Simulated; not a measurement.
# Rb3Au3Sb2, a composed functional: a self-consistent calculation at fixed positions

Program: an electronic-structure code (development build), plane waves with its own PAW datasets. The cell matches entry 1510512 of the Crystallography Open Database, at 0.986 times its volume per atom.

## Input

Lengths are in Å, energies in eV and positions fractional. Keys for the starting density, mixing and convergence are left out.

```yaml
crystal:
  lattice:
    - [3.20615813, 1.85107239, 7.19556831]
    - [-3.20615813, 1.85107239, 7.19556831]
    - [0.0, -3.70215473, 7.19556831]
  atoms:
    - { symbol: Rb, position: [0.5, 0.5, 0.5] }
    - { symbol: Rb, position: [0.0813, 0.0813, 0.0813] }
    - { symbol: Rb, position: [0.9187, 0.9187, 0.9187] }
    - { symbol: Au, position: [0.5, 0.5, 0.0] }
    - { symbol: Au, position: [0.0, 0.5, 0.5] }
    - { symbol: Au, position: [0.5, 0.0, 0.5] }
    - { symbol: Sb, position: [0.2471, 0.2471, 0.2471] }
    - { symbol: Sb, position: [0.7529, 0.7529, 0.7529] }
kpoints:
  mp_grid: { grid: [4, 4, 4], shift: [0.5, 0.5, 0.5] }
magnetization:
  spin_polarized: false
scf:
  occupations: { method: gaussian, width: 0.1724 }
  lower_state_search: "off"
hamiltonian:
  pseudopotentials: { kind: paw }
  xc: { exchange: rpw86, correlation: pbe }
basis:
  ecutwfc: 420
```

## Result

- Free energy: -62672.3779 eV per cell, -7834.0472 eV per atom (its zero depends on the PAW datasets)
- Energy extrapolated to zero smearing: -62672.3779 eV per cell
- Valence electrons: 114
- k-points at the start of the run: 10
- Spin: not polarised

Electrons near each atom are the smooth valence density's integral over a sphere (radii in Å: Rb 1.40, Au 1.40, Sb 1.40). The spheres may overlap, only waves up to 11 Å⁻¹ are summed, and the values aren't ionic charges.

| Atom | Electrons |
|---|---|
| Rb 1 | 7.43 |
| Rb 2 | 7.48 |
| Rb 3 | 7.48 |
| Au 4 | 17.87 |
| Au 5 | 17.87 |
| Au 6 | 17.87 |
| Sb 7 | 13.30 |
| Sb 8 | 13.30 |

Long-wave Fourier components of the smooth valence density, as its integral over the cell times exp(-iG·r), in electrons:

| h k l | d, Å | Re | Im |
|---|---|---|---|
| 1 1 1 | 7.196 | 43.7 | 0.00 |
| 0 0 1 | 5.378 | -10.7 | 0.00 |
| 0 1 0 | 5.378 | -10.7 | 0.00 |
| 1 0 0 | 5.378 | -10.7 | 0.00 |
| 1 1 0 | 4.938 | -26.8 | 0.00 |
| 0 1 1 | 4.938 | -26.8 | 0.00 |
| 1 0 1 | 4.938 | -26.8 | 0.00 |
| 1 1 2 | 3.870 | 7.68 | 0.00 |
| 1 2 1 | 3.870 | 7.68 | 0.00 |
| 2 1 1 | 3.870 | 7.68 | 0.00 |
| 2 2 2 | 3.598 | 14.9 | 0.00 |
| 1 2 2 | 3.408 | -23.8 | 0.00 |
| 2 2 1 | 3.408 | -23.8 | 0.00 |
| 2 1 2 | 3.408 | -23.8 | 0.00 |

This state isn't known to be the ground state.
